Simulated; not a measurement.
# O2Eu2I2, r2SCAN +U with spin-orbit coupling: a self-consistent calculation at fixed positions

Program: an electronic-structure code (development build), plane waves with its own PAW datasets. The cell is a known structure type with other elements put in, at an estimated volume. It was generated, and needn't be a real material.

## Input

Lengths are in Å, energies in eV and positions fractional. Keys for the starting density, mixing and convergence are left out.

```yaml
crystal:
  lattice:
    - [4.246521, 0.0, 0.0]
    - [0.0, 4.246521, 0.0]
    - [0.0, 0.0, 9.6367]
  atoms:
    - { symbol: O, position: [0.0, 0.0, 0.0] }
    - { symbol: O, position: [0.5, 0.5, 0.0] }
    - { symbol: Eu, position: [0.0, 0.5, 0.1311], spin: 7, spin_axis: [-0.87973, 0.38885, 0.27364] }
    - { symbol: Eu, position: [0.5, 0.0, 0.8689], spin: 7, spin_axis: [-0.87973, 0.38885, 0.27364] }
    - { symbol: I, position: [0.0, 0.5, 0.6699] }
    - { symbol: I, position: [0.5, 0.0, 0.3301] }
kpoints:
  mp_grid: { grid: [4, 4, 2], shift: [0.0, 0.0, 0.0] }
magnetization:
  noncollinear: true
  spin_orbit: true
scf:
  occupations: { method: fermi_dirac }
hamiltonian:
  pseudopotentials: { kind: paw_fr }
  xc: r2scan
  hubbard:
    projectors: all-electron-ortho-atomic
    sites: [{ species: Eu, l: f, u_eff: 4.14 }]
total_charge: -1
basis:
  ecutwfc: 500
```

## Result

- Free energy: -33694.5244 eV per cell, -5615.7541 eV per atom (its zero depends on the PAW datasets)
- Energy extrapolated to zero smearing: -33694.4630 eV per cell
- Valence electrons: 81
- k-points at the start of the run: 20
- Spin: spinor wavefunctions
- Total spin moment of the cell: about (-11.4, 5.0, 3.5) μB

Electrons near each atom are the smooth valence density's integral over a sphere (radii in Å: O 0.95, Eu 1.40, I 1.40). The spheres may overlap, only waves up to 11 Å⁻¹ are summed, and the values aren't ionic charges. The spin moments are the program's own, under a smooth weight round each atom that overlaps its neighbours', so an atom can show some of a neighbour's spin and they needn't add up to the total.

| Atom | Electrons | Spin moment (x, y, z), μB |
|---|---|---|
| O 1 | 5.66 | 0.01, -0.01, 0.00 |
| O 2 | 5.66 | 0.01, -0.01, 0.00 |
| Eu 3 | 14.71 | -5.46, 2.42, 1.70 |
| Eu 4 | 14.71 | -5.46, 2.42, 1.70 |
| I 5 | 15.20 | 0.01, 0.00, 0.00 |
| I 6 | 15.20 | 0.01, 0.00, 0.00 |

Eigenvalues of the Hubbard occupation matrices (spin and orbital together):

- Eu 3 4f: 0.00 0.00 0.00 0.00 0.00 0.00 0.01 0.55 1.00 1.00 1.00 1.00 1.00 1.00
- Eu 4 4f: 0.00 0.00 0.00 0.00 0.00 0.00 0.01 0.55 1.00 1.00 1.00 1.00 1.00 1.00

Long-wave Fourier components of the smooth valence density, as its integral over the cell times exp(-iG·r), in electrons:

| h k l | d, Å | Re | Im |
|---|---|---|---|
| 0 0 1 | 9.637 | 17.9 | 0.00 |
| 0 0 2 | 4.818 | -5.28 | 0.00 |
| 0 1 1 | 3.886 | 0.00 | -4.46 |
| 0 1 -1 | 3.886 | 0.00 | 4.46 |
| 1 0 1 | 3.886 | 0.00 | 4.46 |
| 1 0 -1 | 3.886 | 0.00 | -4.46 |
| 0 0 3 | 3.212 | 14.9 | 0.00 |
| 0 1 2 | 3.186 | 0.00 | 38.4 |
| 0 1 -2 | 3.186 | 0.00 | -38.4 |
| 1 0 2 | 3.186 | 0.00 | -38.4 |
| 1 0 -2 | 3.186 | 0.00 | 38.4 |
| 1 1 0 | 3.003 | -30.4 | 0.00 |
| 1 -1 0 | 3.003 | -30.4 | 0.00 |
| 1 1 1 | 2.867 | 5.65 | 0.00 |

This state isn't known to be the ground state.
